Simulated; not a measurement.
# Ga2Nd3S8Ti, r2SCAN: a self-consistent calculation at fixed positions

Program: an electronic-structure code (development build), plane waves with its own PAW datasets. The cell is a known structure type with other elements put in, at an estimated volume. It was generated, and needn't be a real material.

## Input

Lengths are in Å, energies in eV and positions fractional. Keys for the starting density, mixing and convergence are left out.

```yaml
crystal:
  lattice:
    - [3.968247, 6.873205, 0.0]
    - [-3.968247, 6.873205, 0.0]
    - [0.0, 0.0, 6.356725]
  atoms:
    - { symbol: Ga, position: [0.66667, 0.66666, 0.39747] }
    - { symbol: Ga, position: [0.33333, 0.33334, 0.60253] }
    - { symbol: Nd, position: [0.5, 0.5, 0.0] }
    - { symbol: Nd, position: [0.0, 0.5, 0.0] }
    - { symbol: Nd, position: [0.5, 0.0, 0.0] }
    - { symbol: S, position: [0.66667, 0.66666, 0.76784] }
    - { symbol: S, position: [0.33333, 0.33334, 0.23216] }
    - { symbol: S, position: [0.3558, 0.8221, 0.23651] }
    - { symbol: S, position: [0.8221, 0.3558, 0.23651] }
    - { symbol: S, position: [0.8221, 0.8221, 0.23651] }
    - { symbol: S, position: [0.1779, 0.1779, 0.76349] }
    - { symbol: S, position: [0.1779, 0.6442, 0.76349] }
    - { symbol: S, position: [0.6442, 0.1779, 0.76349] }
    - { symbol: Ti, position: [0.0, 0.0, 0.5] }
kpoints:
  mp_grid: { grid: [3, 3, 3], shift: [0.0, 0.0, 0.0] }
magnetization:
  spin_polarized: false
scf:
  occupations: { method: fermi_dirac, width: 0.0456 }
  lower_state_search: standard
hamiltonian:
  pseudopotentials: { kind: paw }
  xc: r2scan
basis:
  ecutwfc: 500
```

## Result

- Free energy: -39377.5925 eV per cell, -2812.6852 eV per atom (its zero depends on the PAW datasets)
- Energy extrapolated to zero smearing: -39377.4190 eV per cell
- Valence electrons: 128
- k-points at the start of the run: 7
- Spin: not polarised

Electrons near each atom are the smooth valence density's integral over a sphere (radii in Å: Ga 1.40, Nd 1.40, S 1.32, Ti 1.40). The spheres may overlap, only waves up to 11 Å⁻¹ are summed, and the values aren't ionic charges.

| Atom | Electrons |
|---|---|
| Ga 1 | 12.11 |
| Ga 2 | 12.11 |
| Nd 3 | 11.66 |
| Nd 4 | 11.66 |
| Nd 5 | 11.66 |
| S 6 | 5.48 |
| S 7 | 5.48 |
| S 8 | 5.42 |
| S 9 | 5.42 |
| S 10 | 5.42 |
| S 11 | 5.42 |
| S 12 | 5.42 |
| S 13 | 5.42 |
| Ti 14 | 10.24 |

Long-wave Fourier components of the smooth valence density, as its integral over the cell times exp(-iG·r), in electrons:

| h k l | d, Å | Re | Im |
|---|---|---|---|
| 0 1 0 | 6.873 | -15.5 | 0.00 |
| 1 0 0 | 6.873 | -15.5 | 0.00 |
| 1 1 0 | 6.873 | -15.5 | 0.00 |
| 0 0 1 | 6.357 | 8.99 | 0.00 |
| 0 1 1 | 4.667 | 1.76 | 0.00 |
| 0 1 -1 | 4.667 | -23.2 | 0.00 |
| 1 0 1 | 4.667 | 1.76 | 0.00 |
| 1 0 -1 | 4.667 | -23.2 | 0.00 |
| 1 1 1 | 4.667 | -23.2 | 0.00 |
| 1 1 -1 | 4.667 | 1.76 | 0.00 |
| 1 2 0 | 3.968 | 20.6 | 0.00 |
| 1 -1 0 | 3.968 | 20.6 | 0.00 |
| 2 1 0 | 3.968 | 20.6 | 0.00 |
| 0 2 0 | 3.437 | 8.28 | 0.00 |

This state isn't known to be the ground state.
